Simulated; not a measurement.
# Al2Li2Si2, r2SCAN: a self-consistent calculation at fixed positions

Program: an electronic-structure code (development build), plane waves with its own PAW datasets. The cell is a slab in vacuum. It was generated, and needn't be a real material.

## Input

Lengths are in Å, energies in eV and positions fractional. Keys for the starting density, mixing and convergence are left out.

```yaml
crystal:
  lattice:
    - [4.253154, 0.0, 0.0]
    - [2.151528, 3.598158, 0.0]
    - [0.0, 0.0, 22.13797595]
  atoms:
    - { symbol: Al, position: [0.086833, 0.088476, 0.38395561] }
    - { symbol: Al, position: [0.40804, 0.418617, 0.53706737] }
    - { symbol: Li, position: [0.742984, 0.752981, 0.46425775] }
    - { symbol: Li, position: [0.055288, 0.109796, 0.61604439] }
    - { symbol: Si, position: [0.424154, 0.414031, 0.42647296] }
    - { symbol: Si, position: [0.75325, 0.749071, 0.5766911] }
kpoints:
  mp_grid: { grid: [5, 5, 1], shift: [0.5, 0.5, 0.0] }
magnetization:
  spin_polarized: false
scf:
  occupations: { method: fermi_dirac }
  lower_state_search: "off"
hamiltonian:
  pseudopotentials: { kind: paw }
  xc: r2scan
efield:
  axis: 3
  dipole_correction: true
basis:
  ecutwfc: 500
```

## Result

- Free energy: -2768.6814 eV per cell, -461.4469 eV per atom (its zero depends on the PAW datasets)
- Energy extrapolated to zero smearing: -2768.6615 eV per cell
- Valence electrons: 20
- k-points at the start of the run: 13
- Spin: not polarised

Electrons near each atom are the smooth valence density's integral over a sphere (radii in Å: Al 1.40, Li 1.40, Si 1.40). The spheres may overlap, only waves up to 11 Å⁻¹ are summed, and the values aren't ionic charges.

| Atom | Electrons |
|---|---|
| Al 1 | 1.85 |
| Al 2 | 2.10 |
| Li 3 | 2.97 |
| Li 4 | 2.66 |
| Si 5 | 3.38 |
| Si 6 | 3.34 |

Long-wave Fourier components of the smooth valence density, as its integral over the cell times exp(-iG·r), in electrons:

| h k l | d, Å | Re | Im |
|---|---|---|---|
| 0 0 1 | 22.138 | -17.1 | 0.12 |
| 0 0 2 | 11.069 | 9.93 | -0.26 |
| 0 0 3 | 7.379 | -2.06 | 0.20 |
| 0 0 4 | 5.535 | -3.32 | 0.35 |
| 0 0 5 | 4.428 | 5.03 | -1.33 |
| 0 0 6 | 3.690 | -3.89 | 2.28 |
| 1 1 0 | 3.673 | -1.14 | -0.13 |
| 1 0 0 | 3.650 | 0.17 | 1.47 |
| 1 1 1 | 3.623 | 2.40 | -0.50 |
| 1 1 -1 | 3.623 | 0.22 | 0.03 |
| 1 0 1 | 3.602 | -0.23 | -0.25 |
| 1 0 -1 | 3.602 | 0.68 | -2.88 |
| 0 1 0 | 3.598 | -0.05 | 0.82 |
| 0 1 1 | 3.552 | 0.27 | -0.07 |

This state isn't known to be the ground state.
